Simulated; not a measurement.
# Ga8P7Si, r2SCAN: a self-consistent calculation at fixed positions

Program: an electronic-structure code (development build), plane waves with its own PAW datasets. The cell is a crystal's, with a point defect. It was generated, and needn't be a real material.

## Input

Lengths are in Å, energies in eV and positions fractional. Keys for the starting density, mixing and convergence are left out.

```yaml
crystal:
  lattice:
    - [0.0, 5.40936635, 5.40936635]
    - [5.40936635, 0.0, 5.40936635]
    - [5.40936635, 5.40936635, 0.0]
  atoms:
    - { symbol: Ga, position: [0.0, 0.0, 0.0] }
    - { symbol: Ga, position: [0.0, 0.0, 0.5] }
    - { symbol: Ga, position: [0.0, 0.5, 0.0] }
    - { symbol: Ga, position: [0.0, 0.5, 0.5] }
    - { symbol: Ga, position: [0.5, 0.0, 0.0] }
    - { symbol: Ga, position: [0.5, 0.0, 0.5] }
    - { symbol: Ga, position: [0.5, 0.5, 0.0] }
    - { symbol: Ga, position: [0.5, 0.5, 0.5] }
    - { symbol: P, position: [0.125, 0.125, 0.125] }
    - { symbol: P, position: [0.125, 0.125, 0.625] }
    - { symbol: P, position: [0.125, 0.625, 0.125] }
    - { symbol: P, position: [0.125, 0.625, 0.625] }
    - { symbol: P, position: [0.625, 0.125, 0.125] }
    - { symbol: P, position: [0.625, 0.125, 0.625] }
    - { symbol: P, position: [0.625, 0.625, 0.125] }
    - { symbol: Si, position: [0.625, 0.625, 0.625], spin: 1.0 }
kpoints:
  mp_grid: { grid: [3, 3, 3], shift: [0.0, 0.0, 0.0] }
magnetization:
  spin_polarized: true
scf:
  occupations: { method: fermi_dirac }
hamiltonian:
  pseudopotentials: { kind: paw }
  xc: r2scan
basis:
  ecutwfc: 500
```

## Result

- Free energy: -36281.6275 eV per cell, -2267.6017 eV per atom (its zero depends on the PAW datasets)
- Energy extrapolated to zero smearing: -36281.5668 eV per cell
- Valence electrons: 143
- k-points at the start of the run: 4
- Spin: collinear, with every site's spin moment under 0.01 μB

Electrons near each atom are the smooth valence density's integral over a sphere (radii in Å: Ga 1.40, P 1.39, Si 1.40). The spheres may overlap, only waves up to 11 Å⁻¹ are summed, and the values aren't ionic charges.

| Atom | Electrons |
|---|---|
| Ga 1 | 12.36 |
| Ga 2 | 12.36 |
| Ga 3 | 12.36 |
| Ga 4 | 12.40 |
| Ga 5 | 12.36 |
| Ga 6 | 12.40 |
| Ga 7 | 12.40 |
| Ga 8 | 12.40 |
| P 9 | 4.73 |
| P 10 | 4.71 |
| P 11 | 4.71 |
| P 12 | 4.71 |
| P 13 | 4.71 |
| P 14 | 4.71 |
| P 15 | 4.71 |
| Si 16 | 3.54 |

Long-wave Fourier components of the smooth valence density, as its integral over the cell times exp(-iG·r), in electrons:

| h k l | d, Å | Re | Im |
|---|---|---|---|
| 0 0 1 | 6.246 | 0.61 | -0.64 |
| 0 1 0 | 6.246 | 0.61 | -0.64 |
| 1 0 0 | 6.246 | 0.61 | -0.64 |
| 1 1 1 | 6.246 | -0.61 | -0.64 |
| 0 1 1 | 5.409 | 0.00 | 0.88 |
| 1 0 1 | 5.409 | 0.00 | 0.88 |
| 1 1 0 | 5.409 | 0.00 | 0.88 |
| 1 2 1 | 3.825 | 0.81 | 0.00 |
| 2 1 1 | 3.825 | 0.81 | 0.00 |
| 0 1 -1 | 3.825 | -0.81 | 0.00 |
| 1 0 -1 | 3.825 | -0.81 | 0.00 |
| 1 1 2 | 3.825 | 0.81 | 0.00 |
| 1 -1 0 | 3.825 | -0.81 | 0.00 |
| 0 1 2 | 3.262 | -0.56 | -0.54 |

This state isn't known to be the ground state.
